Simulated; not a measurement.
# Tl4Pd2Sr2, r2SCAN: a self-consistent calculation at fixed positions

Program: an electronic-structure code (development build), plane waves with its own PAW datasets. The cell is strained, with displaced atoms. It was generated, and needn't be a real material.

## Input

Lengths are in Å, energies in eV and positions fractional. Keys for the starting density, mixing and convergence are left out.

```yaml
crystal:
  lattice:
    - [4.570827, -0.108725, -0.106882]
    - [2.418515, -5.63335, -0.15505]
    - [0.1937, -0.15042, -8.257034]
  atoms:
    - { symbol: Tl, position: [0.147976, 0.697081, 0.454638] }
    - { symbol: Tl, position: [0.844497, 0.302955, 0.942987] }
    - { symbol: Tl, position: [0.859536, 0.286319, 0.551219] }
    - { symbol: Tl, position: [0.143203, 0.715852, 0.053424] }
    - { symbol: Pd, position: [0.282108, 0.439354, 0.746987] }
    - { symbol: Pd, position: [0.71281, 0.560637, 0.247424] }
    - { symbol: Sr, position: [0.43827, 0.122053, 0.252495] }
    - { symbol: Sr, position: [0.55951, 0.880687, 0.747598] }
kpoints:
  mp_grid: { grid: [4, 3, 3], shift: [0.5, 0.0, 0.0] }
magnetization:
  spin_polarized: false
scf:
  occupations: { method: gaussian, width: 0.0573 }
  lower_state_search: "off"
hamiltonian:
  pseudopotentials: { kind: paw }
  xc: r2scan
basis:
  ecutwfc: 500
```

## Result

- Free energy: -66920.0006 eV per cell, -8365.0001 eV per atom (its zero depends on the PAW datasets)
- Energy extrapolated to zero smearing: -66919.9976 eV per cell
- Valence electrons: 108
- k-points at the start of the run: 18
- Spin: not polarised

Electrons near each atom are the smooth valence density's integral over a sphere (radii in Å: Tl 1.40, Pd 1.40, Sr 1.40). The spheres may overlap, only waves up to 11 Å⁻¹ are summed, and the values aren't ionic charges.

| Atom | Electrons |
|---|---|
| Tl 1 | 11.36 |
| Tl 2 | 11.35 |
| Tl 3 | 11.36 |
| Tl 4 | 11.34 |
| Pd 5 | 17.30 |
| Pd 6 | 17.27 |
| Sr 7 | 8.01 |
| Sr 8 | 8.01 |

Long-wave Fourier components of the smooth valence density, as its integral over the cell times exp(-iG·r), in electrons:

| h k l | d, Å | Re | Im |
|---|---|---|---|
| 0 0 1 | 8.246 | -0.64 | 0.67 |
| 0 1 0 | 5.572 | -30.0 | -0.06 |
| 0 1 1 | 4.693 | 13.9 | 0.58 |
| 0 1 -1 | 4.544 | -13.6 | 0.87 |
| 1 1 0 | 4.293 | 5.86 | 0.02 |
| 1 0 0 | 4.156 | 4.38 | -0.02 |
| 0 0 2 | 4.123 | -12.0 | -1.23 |
| 1 1 1 | 3.899 | -13.5 | -1.12 |
| 1 0 1 | 3.755 | 13.2 | 1.69 |
| 1 1 -1 | 3.723 | 14.4 | -0.84 |
| 1 0 -1 | 3.670 | -13.9 | 0.49 |
| 0 1 2 | 3.371 | 10.6 | 0.47 |
| 0 1 -2 | 3.261 | 8.13 | 0.68 |
| 1 1 2 | 3.061 | 26.7 | 0.21 |

This state isn't known to be the ground state.
